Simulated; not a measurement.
# Y3Ga3Mg3, a composed functional: a self-consistent calculation at fixed positions

Program: an electronic-structure code (development build), plane waves with its own PAW datasets. The cell is strained, with displaced atoms. It was generated, and needn't be a real material.

## Input

Lengths are in Å, energies in eV and positions fractional. Keys for the starting density, mixing and convergence are left out.

```yaml
crystal:
  lattice:
    - [3.764827, 6.507375, 0.045142]
    - [-3.563497, 6.391137, -0.129264]
    - [0.106063, -0.029536, 4.21794]
  atoms:
    - { symbol: "Y", position: [0.581372, 0.414885, 0.552722] }
    - { symbol: "Y", position: [0.436374, 0.981908, 0.513263] }
    - { symbol: "Y", position: [0.993124, 0.588548, 0.486471] }
    - { symbol: Ga, position: [0.324287, 0.34929, 0.957256] }
    - { symbol: Ga, position: [0.634234, 0.690007, 0.992886] }
    - { symbol: Ga, position: [0.983189, 0.02354, 0.528735] }
    - { symbol: Mg, position: [0.253818, 0.738598, 0.934443] }
    - { symbol: Mg, position: [0.757473, 0.027666, 0.991713] }
    - { symbol: Mg, position: [0.987879, 0.270049, 0.017634] }
kpoints:
  mp_grid: { grid: [3, 3, 4], shift: [0.5, 0.0, 0.5] }
magnetization:
  spin_polarized: false
scf:
  occupations: { method: fermi_dirac }
  lower_state_search: "off"
hamiltonian:
  pseudopotentials: { kind: paw }
  xc: { exchange: r2scan, correlation: pbe }
basis:
  ecutwfc: 500
```

## Result

- Free energy: -28730.0205 eV per cell, -3192.2245 eV per atom (its zero depends on the PAW datasets)
- Energy extrapolated to zero smearing: -28729.9969 eV per cell
- Valence electrons: 102
- k-points at the start of the run: 18
- Spin: not polarised

Electrons near each atom are the smooth valence density's integral over a sphere (radii in Å: Y 1.40, Ga 1.40, Mg 1.40). The spheres may overlap, only waves up to 11 Å⁻¹ are summed, and the values aren't ionic charges.

| Atom | Electrons |
|---|---|
| Y 1 | 8.88 |
| Y 2 | 8.81 |
| Y 3 | 8.79 |
| Ga 4 | 12.24 |
| Ga 5 | 12.27 |
| Ga 6 | 12.20 |
| Mg 7 | 9.10 |
| Mg 8 | 9.03 |
| Mg 9 | 9.00 |

Long-wave Fourier components of the smooth valence density, as its integral over the cell times exp(-iG·r), in electrons:

| h k l | d, Å | Re | Im |
|---|---|---|---|
| 1 0 0 | 6.454 | 0.54 | 1.52 |
| 1 1 0 | 6.446 | 4.91 | -0.15 |
| 0 1 0 | 6.279 | 1.05 | -0.70 |
| 0 0 1 | 4.214 | 13.1 | 10.4 |
| 2 1 0 | 3.759 | 15.9 | 1.14 |
| 1 -1 0 | 3.659 | 11.1 | 12.7 |
| 1 2 0 | 3.655 | 17.2 | -0.87 |
| 1 0 1 | 3.588 | -4.54 | -5.16 |
| 0 1 -1 | 3.582 | -8.28 | 0.53 |
| 1 1 -1 | 3.551 | -2.80 | -5.49 |
| 1 1 1 | 3.504 | -8.40 | 5.67 |
| 1 0 -1 | 3.472 | -12.1 | 1.65 |
| 0 1 1 | 3.422 | -9.27 | -0.35 |
| 2 0 0 | 3.227 | 7.55 | 2.05 |

This state isn't known to be the ground state.
